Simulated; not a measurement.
# Ge4Mg2Au8, PBE: a self-consistent calculation at fixed positions

Program: an electronic-structure code (development build), plane waves with its own PAW datasets. The cell is a known structure type with other elements put in, at an estimated volume. It was generated, and needn't be a real material.

## Input

Lengths are in Å, energies in eV and positions fractional. Keys for the starting density, mixing and convergence are left out.

```yaml
crystal:
  lattice:
    - [7.676983, 0.0, 0.0]
    - [0.0, 7.676983, 0.0]
    - [0.0, 0.0, 4.117248]
  atoms:
    - { symbol: Ge, position: [0.2146, 0.7854, 0.0] }
    - { symbol: Ge, position: [0.7146, 0.7146, 0.5] }
    - { symbol: Ge, position: [0.7854, 0.2146, 0.0] }
    - { symbol: Ge, position: [0.2854, 0.2854, 0.5] }
    - { symbol: Mg, position: [0.0, 0.0, 0.5] }
    - { symbol: Mg, position: [0.5, 0.5, 0.0] }
    - { symbol: Au, position: [0.092, 0.358, 0.0] }
    - { symbol: Au, position: [0.142, 0.592, 0.5] }
    - { symbol: Au, position: [0.908, 0.642, 0.0] }
    - { symbol: Au, position: [0.858, 0.408, 0.5] }
    - { symbol: Au, position: [0.592, 0.142, 0.5] }
    - { symbol: Au, position: [0.642, 0.908, 0.0] }
    - { symbol: Au, position: [0.408, 0.858, 0.5] }
    - { symbol: Au, position: [0.358, 0.092, 0.0] }
kpoints:
  mp_grid: { grid: [3, 3, 5], shift: [0.0, 0.0, 0.5] }
magnetization:
  spin_polarized: false
scf:
  occupations: { method: fermi_dirac, width: 0.0253 }
  lower_state_search: "off"
hamiltonian:
  pseudopotentials: { kind: paw }
  xc: pbe
basis:
  ecutwfc: 420
```

## Result

- Free energy: -126218.7209 eV per cell, -9015.6229 eV per atom (its zero depends on the PAW datasets)
- Energy extrapolated to zero smearing: -126218.7122 eV per cell
- Valence electrons: 228
- k-points at the start of the run: 9
- Spin: not polarised

Electrons near each atom are the smooth valence density's integral over a sphere (radii in Å: Ge 1.40, Mg 1.40, Au 1.40). The spheres may overlap, only waves up to 11 Å⁻¹ are summed, and the values aren't ionic charges.

| Atom | Electrons |
|---|---|
| Ge 1 | 13.18 |
| Ge 2 | 13.18 |
| Ge 3 | 13.18 |
| Ge 4 | 13.18 |
| Mg 5 | 8.76 |
| Mg 6 | 8.76 |
| Au 7 | 18.17 |
| Au 8 | 18.17 |
| Au 9 | 18.17 |
| Au 10 | 18.17 |
| Au 11 | 18.17 |
| Au 12 | 18.17 |
| Au 13 | 18.17 |
| Au 14 | 18.17 |

Long-wave Fourier components of the smooth valence density, as its integral over the cell times exp(-iG·r), in electrons:

| h k l | d, Å | Re | Im |
|---|---|---|---|
| 1 1 0 | 5.428 | -48.4 | 0.00 |
| 1 -1 0 | 5.428 | -48.4 | 0.00 |
| 0 2 0 | 3.838 | -13.2 | 0.00 |
| 2 0 0 | 3.838 | -13.2 | 0.00 |
| 0 1 1 | 3.628 | 5.61 | 0.00 |
| 0 1 -1 | 3.628 | 5.61 | 0.00 |
| 1 0 1 | 3.628 | 5.61 | 0.00 |
| 1 0 -1 | 3.628 | 5.61 | 0.00 |
| 1 2 0 | 3.433 | 8.06 | 0.00 |
| 1 -2 0 | 3.433 | -8.06 | 0.00 |
| 2 1 0 | 3.433 | 8.06 | 0.00 |
| 2 -1 0 | 3.433 | -8.06 | 0.00 |
| 1 1 1 | 3.280 | -4.32 | 0.00 |
| 1 1 -1 | 3.280 | -4.32 | 0.00 |

This state isn't known to be the ground state.
